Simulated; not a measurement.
# Cd2Cr4Pt8, r2SCAN: a self-consistent calculation at fixed positions

Program: an electronic-structure code (development build), plane waves with its own PAW datasets. The cell is a known structure type with other elements put in, at an estimated volume. It was generated, and needn't be a real material.

## Input

Lengths are in Å, energies in eV and positions fractional. Keys for the starting density, mixing and convergence are left out.

```yaml
crystal:
  lattice:
    - [0.0, 4.737457, 4.737457]
    - [4.737457, 0.0, 4.737457]
    - [4.737457, 4.737457, 0.0]
  atoms:
    - { symbol: Cd, position: [0.0, 0.0, 0.0] }
    - { symbol: Cd, position: [0.25, 0.25, 0.25] }
    - { symbol: Cr, position: [0.625, 0.625, 0.625] }
    - { symbol: Cr, position: [0.125, 0.625, 0.625] }
    - { symbol: Cr, position: [0.625, 0.625, 0.125] }
    - { symbol: Cr, position: [0.625, 0.125, 0.625] }
    - { symbol: Pt, position: [0.385, 0.385, 0.385] }
    - { symbol: Pt, position: [0.405, 0.865, 0.865] }
    - { symbol: Pt, position: [0.385, 0.385, 0.845] }
    - { symbol: Pt, position: [0.865, 0.405, 0.865] }
    - { symbol: Pt, position: [0.845, 0.385, 0.385] }
    - { symbol: Pt, position: [0.865, 0.865, 0.865] }
    - { symbol: Pt, position: [0.385, 0.845, 0.385] }
    - { symbol: Pt, position: [0.865, 0.865, 0.405] }
kpoints:
  mp_grid: { grid: [4, 4, 4], shift: [0.0, 0.0, 0.0] }
magnetization:
  spin_polarized: false
scf:
  occupations: { method: methfessel_paxton, width: 0.0975 }
  lower_state_search: "off"
hamiltonian:
  pseudopotentials: { kind: paw }
  xc: r2scan
basis:
  ecutwfc: 500
```

## Result

- Free energy: -130338.8782 eV per cell, -9309.9199 eV per atom (its zero depends on the PAW datasets)
- Energy extrapolated to zero smearing: -130338.8774 eV per cell
- Valence electrons: 240
- k-points at the start of the run: 8
- Spin: not polarised

Electrons near each atom are the smooth valence density's integral over a sphere (radii in Å: Cd 1.40, Cr 1.40, Pt 1.40). The spheres may overlap, only waves up to 11 Å⁻¹ are summed, and the values aren't ionic charges.

| Atom | Electrons |
|---|---|
| Cd 1 | 20.30 |
| Cd 2 | 20.30 |
| Cr 3 | 14.90 |
| Cr 4 | 14.90 |
| Cr 5 | 14.90 |
| Cr 6 | 14.90 |
| Pt 7 | 17.62 |
| Pt 8 | 17.62 |
| Pt 9 | 17.62 |
| Pt 10 | 17.62 |
| Pt 11 | 17.62 |
| Pt 12 | 17.62 |
| Pt 13 | 17.62 |
| Pt 14 | 17.62 |

Long-wave Fourier components of the smooth valence density, as its integral over the cell times exp(-iG·r), in electrons:

| h k l | d, Å | Re | Im |
|---|---|---|---|
| 0 0 1 | 5.470 | -7.98 | 7.98 |
| 0 1 0 | 5.470 | -7.98 | 7.98 |
| 1 0 0 | 5.470 | -7.98 | 7.98 |
| 1 1 1 | 5.470 | -7.98 | -7.98 |
| 0 1 -1 | 3.350 | 30.2 | 0.00 |
| 1 0 -1 | 3.350 | 30.2 | 0.00 |
| 1 1 2 | 3.350 | 30.2 | 0.00 |
| 1 2 1 | 3.350 | 30.2 | 0.00 |
| 1 -1 0 | 3.350 | 30.2 | 0.00 |
| 2 1 1 | 3.350 | 30.2 | 0.00 |
| 0 1 2 | 2.857 | 23.9 | 23.9 |
| 0 2 1 | 2.857 | 23.9 | 23.9 |
| 1 0 2 | 2.857 | 23.9 | 23.9 |
| 1 1 -1 | 2.857 | 23.9 | -23.9 |

This state isn't known to be the ground state.
